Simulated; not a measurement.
# Ba2Fe2Br6, a composed functional: a self-consistent calculation at fixed positions

Program: an electronic-structure code (development build), plane waves with its own PAW datasets. The cell is a known structure type with other elements put in, at an estimated volume. It was generated, and needn't be a real material.

## Input

Lengths are in Å, energies in eV and positions fractional. Keys for the starting density, mixing and convergence are left out.

```yaml
crystal:
  lattice:
    - [6.998211, 0.0, 0.0]
    - [-3.499105, 6.060633, 0.0]
    - [0.0, 0.0, 5.509326]
  atoms:
    - { symbol: Ba, position: [0.33333, 0.66667, 0.24064] }
    - { symbol: Ba, position: [0.66667, 0.33333, 0.74064] }
    - { symbol: Fe, position: [0.0, 0.0, 0.99046] }
    - { symbol: Fe, position: [0.0, 0.0, 0.49046] }
    - { symbol: Br, position: [0.16846, 0.33692, 0.73768] }
    - { symbol: Br, position: [0.66308, 0.83154, 0.74047] }
    - { symbol: Br, position: [0.16846, 0.83154, 0.74047] }
    - { symbol: Br, position: [0.83154, 0.66308, 0.24047] }
    - { symbol: Br, position: [0.33692, 0.16846, 0.24047] }
    - { symbol: Br, position: [0.83154, 0.16846, 0.24047] }
kpoints:
  mp_grid: { grid: [3, 3, 3], shift: [0.0, 0.0, 0.0] }
magnetization:
  spin_polarized: false
scf:
  occupations: { method: fermi_dirac }
  lower_state_search: "off"
hamiltonian:
  pseudopotentials: { kind: paw }
  xc:
    exchange: { pbe: { weight: 1.0, kappa: 1.227, mu: 0.101 } }
    correlation: pbe
basis:
  ecutwfc: 420
```

## Result

- Free energy: -36847.1564 eV per cell, -3684.7156 eV per atom (its zero depends on the PAW datasets)
- Energy extrapolated to zero smearing: -36846.9991 eV per cell
- Valence electrons: 94
- k-points at the start of the run: 10
- Spin: not polarised

Electrons near each atom are the smooth valence density's integral over a sphere (radii in Å: Ba 1.40, Fe 1.40, Br 1.40). The spheres may overlap, only waves up to 11 Å⁻¹ are summed, and the values aren't ionic charges.

| Atom | Electrons |
|---|---|
| Ba 1 | 7.32 |
| Ba 2 | 7.32 |
| Fe 3 | 15.90 |
| Fe 4 | 15.91 |
| Br 5 | 6.20 |
| Br 6 | 6.19 |
| Br 7 | 6.19 |
| Br 8 | 6.20 |
| Br 9 | 6.19 |
| Br 10 | 6.19 |

Long-wave Fourier components of the smooth valence density, as its integral over the cell times exp(-iG·r), in electrons:

| h k l | d, Å | Re | Im |
|---|---|---|---|
| 0 1 0 | 6.061 | 27.1 | 0.00 |
| 1 0 0 | 6.061 | 27.1 | 0.00 |
| 1 -1 0 | 6.061 | 27.1 | 0.00 |
| 0 0 1 | 5.509 | -0.09 | -0.01 |
| 0 1 1 | 4.077 | 1.40 | 0.14 |
| 0 1 -1 | 4.077 | -1.31 | 0.13 |
| 1 0 1 | 4.077 | -1.40 | -0.01 |
| 1 0 -1 | 4.077 | 1.33 | 0.00 |
| 1 -1 1 | 4.077 | 1.33 | 0.00 |
| 1 -1 -1 | 4.077 | -1.40 | 0.01 |
| 1 1 0 | 3.499 | 26.2 | 0.00 |
| 1 -2 0 | 3.499 | 26.2 | 0.00 |
| 2 -1 0 | 3.499 | 26.2 | 0.00 |
| 0 2 0 | 3.030 | 11.0 | 0.00 |

This state isn't known to be the ground state.
